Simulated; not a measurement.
# Li3CaB2, a composed functional: a self-consistent calculation at fixed positions

Program: an electronic-structure code (development build), plane waves with its own PAW datasets. The cell is a known structure type with other elements put in, at an estimated volume, with no exact symmetry. It was generated, and needn't be a real material.

## Input

Lengths are in Å, energies in eV and positions fractional. Keys for the starting density, mixing and convergence are left out.

```yaml
crystal:
  lattice:
    - [5.48366043, -0.02830167, -0.01160539]
    - [-2.7663404, 4.74302652, -0.00158224]
    - [-0.00610248, -0.00448433, 2.88187053]
  atoms:
    - { symbol: Li, position: [0.494985, 0.000786, 0.981176] }
    - { symbol: Li, position: [0.482869, 0.486065, 0.040794] }
    - { symbol: Li, position: [0.982343, 0.490491, 0.990809] }
    - { symbol: Ca, position: [0.989528, 0.999021, 0.486168] }
    - { symbol: B, position: [0.339551, 0.679844, 0.482695] }
    - { symbol: B, position: [0.661724, 0.327206, 0.470004] }
kpoints:
  mp_grid: { grid: [4, 4, 6], shift: [0.5, 0.5, 0.0] }
magnetization:
  spin_polarized: false
scf:
  occupations: { method: fermi_dirac }
  lower_state_search: "off"
hamiltonian:
  pseudopotentials: { kind: paw }
  xc:
    exchange: { pbe: { weight: 1.0, kappa: 0.561, mu: 0.2358 } }
    correlation: { pbe: { weight: 1.0, beta: 0.0349 } }
basis:
  ecutwfc: 420
```

## Result

- Free energy: -2747.4914 eV per cell, -457.9152 eV per atom (its zero depends on the PAW datasets)
- Energy extrapolated to zero smearing: -2747.4404 eV per cell
- Valence electrons: 25
- k-points at the start of the run: 48
- Spin: not polarised

Electrons near each atom are the smooth valence density's integral over a sphere (radii in Å: Li 1.40, Ca 1.40, B 1.15). The spheres may overlap, only waves up to 11 Å⁻¹ are summed, and the values aren't ionic charges.

| Atom | Electrons |
|---|---|
| Li 1 | 3.56 |
| Li 2 | 3.46 |
| Li 3 | 3.45 |
| Ca 4 | 8.57 |
| B 5 | 2.42 |
| B 6 | 2.46 |

Long-wave Fourier components of the smooth valence density, as its integral over the cell times exp(-iG·r), in electrons:

| h k l | d, Å | Re | Im |
|---|---|---|---|
| 1 -1 0 | 4.765 | 2.69 | 0.24 |
| 0 1 0 | 4.729 | 3.06 | -0.28 |
| 1 0 0 | 4.723 | 2.64 | 0.45 |
| 0 0 1 | 2.882 | -2.57 | -1.04 |
| 1 -2 0 | 2.745 | 5.63 | 0.40 |
| 2 -1 0 | 2.742 | 5.58 | 0.26 |
| 1 1 0 | 2.721 | 5.52 | 0.29 |
| 1 -1 -1 | 2.468 | -5.54 | 0.62 |
| 1 0 -1 | 2.466 | -5.48 | -0.42 |
| 0 1 -1 | 2.464 | -5.50 | -0.56 |
| 1 -1 1 | 2.464 | -5.58 | -1.39 |
| 0 1 1 | 2.457 | -5.68 | -0.04 |
| 1 0 1 | 2.454 | -5.39 | -0.28 |
| 2 -2 0 | 2.383 | 8.70 | 0.87 |

This state isn't known to be the ground state.
